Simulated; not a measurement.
# NiO2H2, PBE with spin-orbit coupling: a self-consistent calculation at fixed positions

Program: an electronic-structure code (development build), plane waves with its own PAW datasets. The cell matches entry 1548811 of the Crystallography Open Database, at 0.998 times its volume per atom.

## Input

Lengths are in Å, energies in eV and positions fractional. Keys for the starting density, mixing and convergence are left out.

```yaml
crystal:
  lattice:
    - [3.12504, 0.0, 0.0]
    - [-1.56252, 2.706366, 0.0]
    - [0.0, 0.0, 4.603407]
  atoms:
    - { symbol: Ni, position: [0.0, 0.0, 0.0], spin: 2, spin_axis: [0.24952, -0.35536, -0.90081] }
    - { symbol: O, position: [0.3333, 0.6667, 0.2153] }
    - { symbol: O, position: [0.6667, 0.3333, 0.7847] }
    - { symbol: H, position: [0.3333, 0.6667, 0.4537] }
    - { symbol: H, position: [0.6667, 0.3333, 0.5463] }
kpoints:
  mp_grid: { grid: [7, 7, 4], shift: [0.0, 0.0, 0.5] }
magnetization:
  noncollinear: true
  spin_orbit: true
scf:
  occupations: { method: gaussian, width: 0.0193 }
hamiltonian:
  pseudopotentials: { kind: paw_fr }
  xc: pbe
basis:
  ecutwfc: 420
```

## Result

- Free energy: -7005.3041 eV per cell, -1401.0608 eV per atom (its zero depends on the PAW datasets)
- Energy extrapolated to zero smearing: -7005.3041 eV per cell
- Valence electrons: 32
- k-points at the start of the run: 98
- Spin: spinor wavefunctions
- Total spin moment of the cell: about (0.5, -0.7, -1.8) μB

Electrons near each atom are the smooth valence density's integral over a sphere (radii in Å: Ni 1.38, O 0.95, H 0.66). The spheres may overlap, only waves up to 11 Å⁻¹ are summed, and the values aren't ionic charges. The spin moments are the program's own, under a smooth weight round each atom that overlaps its neighbours', so an atom can show some of a neighbour's spin and they needn't add up to the total.

| Atom | Electrons | Spin moment (x, y, z), μB |
|---|---|---|
| Ni 1 | 17.78 | 0.40, -0.56, -1.43 |
| O 2 | 5.75 | 0.07, -0.10, -0.26 |
| O 3 | 5.75 | 0.07, -0.10, -0.26 |
| H 4 | 0.78 | 0.03, -0.04, -0.10 |
| H 5 | 0.78 | 0.03, -0.04, -0.10 |

Long-wave Fourier components of the smooth valence density, as its integral over the cell times exp(-iG·r), in electrons:

| h k l | d, Å | Re | Im |
|---|---|---|---|
| 0 0 1 | 4.603 | 16.6 | 0.00 |
| 0 1 0 | 2.706 | 8.24 | 0.00 |
| 1 0 0 | 2.706 | 8.24 | 0.00 |
| 1 -1 0 | 2.706 | 8.23 | 0.00 |
| 0 1 1 | 2.333 | 17.7 | 0.00 |
| 0 1 -1 | 2.333 | 5.01 | 0.00 |
| 1 0 1 | 2.333 | 5.01 | 0.00 |
| 1 0 -1 | 2.333 | 17.7 | 0.00 |
| 1 -1 1 | 2.333 | 17.7 | 0.00 |
| 1 -1 -1 | 2.333 | 5.01 | 0.00 |
| 0 0 2 | 2.302 | 5.64 | 0.00 |
| 0 1 2 | 1.753 | 12.8 | 0.00 |
| 0 1 -2 | 1.753 | 9.87 | 0.00 |
| 1 0 2 | 1.753 | 9.87 | 0.00 |

This state isn't known to be the ground state.
